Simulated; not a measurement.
# Sm4In2B4, PBE: a self-consistent calculation at fixed positions

Program: an electronic-structure code (development build), plane waves with its own PAW datasets. The cell is a known structure type with other elements put in, at an estimated volume. It was generated, and needn't be a real material.

## Input

Lengths are in Å, energies in eV and positions fractional. Keys for the starting density, mixing and convergence are left out.

```yaml
crystal:
  lattice:
    - [6.85613886, 0.0, 0.0]
    - [0.0, 6.85613886, 0.0]
    - [0.0, 0.0, 3.96045528]
  atoms:
    - { symbol: Sm, position: [0.17864, 0.67864, 0.5], spin: 5.0 }
    - { symbol: Sm, position: [0.32136, 0.17864, 0.5], spin: -5.0 }
    - { symbol: Sm, position: [0.82136, 0.32136, 0.5], spin: 5.0 }
    - { symbol: Sm, position: [0.67864, 0.82136, 0.5], spin: -5.0 }
    - { symbol: In, position: [0.0, 0.0, 0.0], spin: 0.0 }
    - { symbol: In, position: [0.5, 0.5, 0.0], spin: 0.0 }
    - { symbol: B, position: [0.37987, 0.87987, 0.0], spin: 0.0 }
    - { symbol: B, position: [0.12013, 0.37987, 0.0], spin: 0.0 }
    - { symbol: B, position: [0.62013, 0.12013, 0.0], spin: 0.0 }
    - { symbol: B, position: [0.87987, 0.62013, 0.0], spin: 0.0 }
kpoints:
  mp_grid: { grid: [3, 3, 5], shift: [0.5, 0.5, 0.0] }
magnetization:
  spin_polarized: true
scf:
  occupations: { method: fermi_dirac, width: 0.0268 }
hamiltonian:
  pseudopotentials: { kind: paw }
  xc: pbe
basis:
  ecutwfc: 420
```

## Result

- Free energy: -44795.5347 eV per cell, -4479.5535 eV per atom (its zero depends on the PAW datasets)
- Energy extrapolated to zero smearing: -44795.4924 eV per cell
- Valence electrons: 102
- k-points at the start of the run: 23 (the crystal's symmetry wasn't imposed)
- Spin: collinear
- Total spin moment of the cell: about 0.0 μB

Electrons near each atom are the smooth valence density's integral over a sphere (radii in Å: Sm 1.40, In 1.40, B 1.15). The spheres may overlap, only waves up to 11 Å⁻¹ are summed, and the values aren't ionic charges. The spin moments are the program's own, from other spheres that don't overlap.

| Atom | Electrons | Spin moment, μB |
|---|---|---|
| Sm 1 | 13.82 | 5.37 |
| Sm 2 | 13.82 | -5.37 |
| Sm 3 | 13.82 | 5.37 |
| Sm 4 | 13.82 | -5.37 |
| In 5 | 11.59 | 0.00 |
| In 6 | 11.59 | 0.00 |
| B 7 | 2.45 | 0.01 |
| B 8 | 2.45 | -0.01 |
| B 9 | 2.45 | -0.01 |
| B 10 | 2.45 | 0.01 |

Long-wave Fourier components of the smooth valence density, as its integral over the cell times exp(-iG·r), in electrons:

| h k l | d, Å | Re | Im |
|---|---|---|---|
| 1 1 0 | 4.848 | 6.53 | -0.01 |
| 1 -1 0 | 4.848 | 6.53 | 0.01 |
| 0 0 1 | 3.961 | -17.4 | 0.00 |
| 0 2 0 | 3.428 | -7.20 | -0.02 |
| 2 0 0 | 3.428 | -7.20 | 0.00 |
| 1 1 1 | 3.067 | 19.1 | 0.02 |
| 1 1 -1 | 3.067 | 19.1 | 0.03 |
| 1 -1 1 | 3.067 | 19.1 | -0.03 |
| 1 -1 -1 | 3.067 | 19.1 | -0.02 |
| 1 2 0 | 3.066 | -20.9 | -0.02 |
| 1 -2 0 | 3.066 | 20.9 | -0.02 |
| 2 1 0 | 3.066 | 20.9 | 0.00 |
| 2 -1 0 | 3.066 | -20.9 | 0.00 |
| 0 2 1 | 2.592 | 31.8 | 0.01 |

A later search on this cell and these settings reached a state 1.6 meV per atom lower, so the state above isn't the ground state. An open f shell has many self-consistent states, and a run often ends in a higher one.
